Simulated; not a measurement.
# Ho8As6, PBE: a self-consistent calculation at fixed positions

Program: an electronic-structure code (development build), plane waves with its own PAW datasets. The cell is a slab in vacuum. It was generated, and needn't be a real material.

## Input

Lengths are in Å, energies in eV and positions fractional. Keys for the starting density, mixing and convergence are left out.

```yaml
crystal:
  lattice:
    - [7.970204, 0.0, 0.0]
    - [2.853794, 7.476335, 0.0]
    - [0.0, 0.0, 15.863796]
  atoms:
    - { symbol: Ho, position: [0.65256, 0.34464, 0.268901] }
    - { symbol: Ho, position: [0.889839, 0.094379, 0.081281] }
    - { symbol: Ho, position: [0.457645, 0.388894, 0.028882] }
    - { symbol: Ho, position: [0.866842, 0.772058, 0.221279] }
    - { symbol: Ho, position: [0.125799, 0.349745, 0.161208] }
    - { symbol: Ho, position: [0.372363, 0.778995, 0.218488] }
    - { symbol: Ho, position: [0.478131, 0.887273, 0.033225] }
    - { symbol: Ho, position: [0.414224, 0.078085, 0.369831] }
    - { symbol: As, position: [0.721742, 0.514754, 0.117546] }
    - { symbol: As, position: [0.551098, 0.078006, 0.173908] }
    - { symbol: As, position: [0.034076, 0.096313, 0.271374] }
    - { symbol: As, position: [0.252594, 0.506276, 0.321301] }
    - { symbol: As, position: [0.652343, 0.686144, 0.382248] }
    - { symbol: As, position: [0.142988, 0.72635, 0.07389] }
kpoints:
  mp_grid: { grid: [3, 3, 1], shift: [0.5, 0.0, 0.0] }
magnetization:
  spin_polarized: false
scf:
  occupations: { method: fermi_dirac }
  lower_state_search: "off"
hamiltonian:
  pseudopotentials: { kind: paw }
  xc: pbe
basis:
  ecutwfc: 420
```

## Result

- Free energy: -119681.2911 eV per cell, -8548.6637 eV per atom (its zero depends on the PAW datasets)
- Energy extrapolated to zero smearing: -119678.4492 eV per cell
- Valence electrons: 258
- k-points at the start of the run: 5
- Spin: not polarised

Electrons near each atom are the smooth valence density's integral over a sphere (radii in Å: Ho 1.40, As 1.40). The spheres may overlap, only waves up to 11 Å⁻¹ are summed, and the values aren't ionic charges.

| Atom | Electrons |
|---|---|
| Ho 1 | 18.89 |
| Ho 2 | 18.91 |
| Ho 3 | 18.89 |
| Ho 4 | 18.84 |
| Ho 5 | 18.88 |
| Ho 6 | 18.88 |
| Ho 7 | 18.89 |
| Ho 8 | 18.83 |
| As 9 | 14.08 |
| As 10 | 14.12 |
| As 11 | 13.97 |
| As 12 | 13.83 |
| As 13 | 13.78 |
| As 14 | 13.99 |

Long-wave Fourier components of the smooth valence density, as its integral over the cell times exp(-iG·r), in electrons:

| h k l | d, Å | Re | Im |
|---|---|---|---|
| 0 0 1 | 15.864 | 71.9 | -179 |
| 0 0 2 | 7.932 | -38.3 | -47.4 |
| 0 1 0 | 7.476 | 4.86 | 1.25 |
| 1 0 0 | 7.446 | -38.4 | -0.99 |
| 0 1 1 | 6.763 | 0.21 | -2.80 |
| 0 1 -1 | 6.763 | 1.49 | 1.05 |
| 1 0 1 | 6.741 | 1.83 | 14.4 |
| 1 0 -1 | 6.741 | -2.60 | -12.5 |
| 1 1 0 | 6.577 | 1.35 | -2.78 |
| 1 1 1 | 6.076 | 19.3 | 10.8 |
| 1 1 -1 | 6.076 | 27.6 | 7.49 |
| 0 1 2 | 5.441 | 3.22 | 2.95 |
| 0 1 -2 | 5.441 | 3.23 | 3.23 |
| 1 0 2 | 5.429 | -10.6 | -29.4 |

This state isn't known to be the ground state.
